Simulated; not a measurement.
# F6NaBiCs2, a composed functional: a self-consistent calculation at fixed positions

Program: an electronic-structure code (development build), plane waves with its own PAW datasets. The cell is strained, with displaced atoms. It was generated, and needn't be a real material.

## Input

Lengths are in Å, energies in eV and positions fractional. Keys for the starting density, mixing and convergence are left out.

```yaml
crystal:
  lattice:
    - [-0.034605, 4.557144, 4.64818]
    - [4.645657, -0.090096, 4.703671]
    - [4.563348, 4.530327, -0.007788]
  atoms:
    - { symbol: F, position: [0.767956, 0.225562, 0.249637] }
    - { symbol: F, position: [0.235758, 0.747065, 0.249435] }
    - { symbol: F, position: [0.24516, 0.756236, 0.758077] }
    - { symbol: F, position: [0.757366, 0.236132, 0.749999] }
    - { symbol: F, position: [0.223692, 0.250904, 0.768346] }
    - { symbol: F, position: [0.765311, 0.770335, 0.225173] }
    - { symbol: Na, position: [0.501693, 0.500186, 0.501502] }
    - { symbol: Bi, position: [0.006161, 0.001781, 0.995082] }
    - { symbol: Cs, position: [0.249218, 0.250458, 0.256998] }
    - { symbol: Cs, position: [0.751026, 0.753812, 0.749895] }
kpoints:
  mp_grid: { grid: [4, 4, 4], shift: [0.5, 0.5, 0.0] }
magnetization:
  spin_polarized: false
scf:
  occupations: { method: fermi_dirac }
  lower_state_search: "off"
hamiltonian:
  pseudopotentials: { kind: paw }
  xc: { exchange: { b88: 0.51, pbe: 0.49 }, correlation: pbe }
basis:
  ecutwfc: 420
```

## Result

- Free energy: -30136.1883 eV per cell, -3013.6188 eV per atom (its zero depends on the PAW datasets)
- Energy extrapolated to zero smearing: -30136.1883 eV per cell
- Valence electrons: 84
- k-points at the start of the run: 32
- Spin: not polarised

Electrons near each atom are the smooth valence density's integral over a sphere (radii in Å: F 0.96, Na 1.40, Bi 1.40, Cs 1.40). The spheres may overlap, only waves up to 11 Å⁻¹ are summed, and the values aren't ionic charges.

| Atom | Electrons |
|---|---|
| F 1 | 6.70 |
| F 2 | 6.70 |
| F 3 | 6.70 |
| F 4 | 6.69 |
| F 5 | 6.70 |
| F 6 | 6.70 |
| Na 7 | 8.27 |
| Bi 8 | 12.74 |
| Cs 9 | 6.69 |
| Cs 10 | 6.69 |

Long-wave Fourier components of the smooth valence density, as its integral over the cell times exp(-iG·r), in electrons:

| h k l | d, Å | Re | Im |
|---|---|---|---|
| 0 1 0 | 5.434 | 6.45 | -0.08 |
| 1 0 0 | 5.349 | 7.37 | -0.32 |
| 0 0 1 | 5.306 | 5.58 | 0.48 |
| 1 1 1 | 5.294 | 5.65 | -0.01 |
| 1 1 0 | 4.679 | 20.7 | 1.11 |
| 0 1 1 | 4.620 | 20.5 | 0.20 |
| 1 0 1 | 4.587 | 20.5 | -0.43 |
| 1 2 1 | 3.304 | 11.2 | 1.08 |
| 0 1 -1 | 3.298 | 11.2 | 1.10 |
| 1 -1 0 | 3.297 | 11.2 | 2.46 |
| 1 0 -1 | 3.272 | 11.3 | -0.19 |
| 2 1 1 | 3.254 | 11.1 | -2.92 |
| 1 1 2 | 3.215 | 10.6 | -0.92 |
| 1 2 0 | 2.838 | -0.62 | -0.01 |

This state isn't known to be the ground state.
